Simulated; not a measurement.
# TbTe, r2SCAN: a self-consistent calculation at fixed positions

Program: an electronic-structure code (development build), plane waves with its own PAW datasets. The cell matches entry 1527629 of the Crystallography Open Database, at 1.025 times its volume per atom.

## Input

Lengths are in Å, energies in eV and positions fractional. Keys for the starting density, mixing and convergence are left out.

```yaml
crystal:
  lattice:
    - [0.0, 3.09379019, 3.09379019]
    - [3.09379019, 0.0, 3.09379019]
    - [3.09379019, 3.09379019, 0.0]
  atoms:
    - { symbol: Tb, position: [0.0, 0.0, 0.0] }
    - { symbol: Te, position: [0.5, 0.5, 0.5] }
kpoints:
  mp_grid: { grid: [5, 5, 5], shift: [0.0, 0.0, 0.0] }
magnetization:
  spin_polarized: false
scf:
  occupations: { method: fermi_dirac }
  lower_state_search: standard
hamiltonian:
  pseudopotentials: { kind: paw }
  xc: r2scan
basis:
  ecutwfc: 500
```

## Result

- Free energy: -16949.7402 eV per cell, -8474.8701 eV per atom (its zero depends on the PAW datasets)
- Energy extrapolated to zero smearing: -16949.6463 eV per cell
- Valence electrons: 35
- k-points at the start of the run: 63 (the crystal's symmetry wasn't imposed)
- Spin: not polarised

Electrons near each atom are the smooth valence density's integral over a sphere (radii in Å: Tb 1.40, Te 1.40). The spheres may overlap, only waves up to 11 Å⁻¹ are summed, and the values aren't ionic charges.

| Atom | Electrons |
|---|---|
| Tb 1 | 16.85 |
| Te 2 | 14.34 |

Long-wave Fourier components of the smooth valence density, as its integral over the cell times exp(-iG·r), in electrons:

| h k l | d, Å | Re | Im |
|---|---|---|---|
| 0 0 1 | 3.572 | 2.24 | 0.00 |
| 0 1 0 | 3.572 | 2.24 | 0.00 |
| 1 0 0 | 3.572 | 2.24 | 0.00 |
| 1 1 1 | 3.572 | 2.24 | 0.00 |
| 0 1 1 | 3.094 | 21.6 | 0.00 |
| 1 0 1 | 3.094 | 21.6 | 0.00 |
| 1 1 0 | 3.094 | 21.6 | 0.00 |
| 0 1 -1 | 2.188 | 15.4 | 0.00 |
| 1 0 -1 | 2.188 | 15.4 | 0.00 |
| 1 1 2 | 2.188 | 15.4 | 0.00 |
| 1 2 1 | 2.188 | 15.4 | 0.00 |
| 1 -1 0 | 2.188 | 15.4 | 0.00 |
| 2 1 1 | 2.188 | 15.4 | 0.00 |
| 0 1 2 | 1.866 | 1.69 | 0.00 |

This state isn't known to be the ground state.
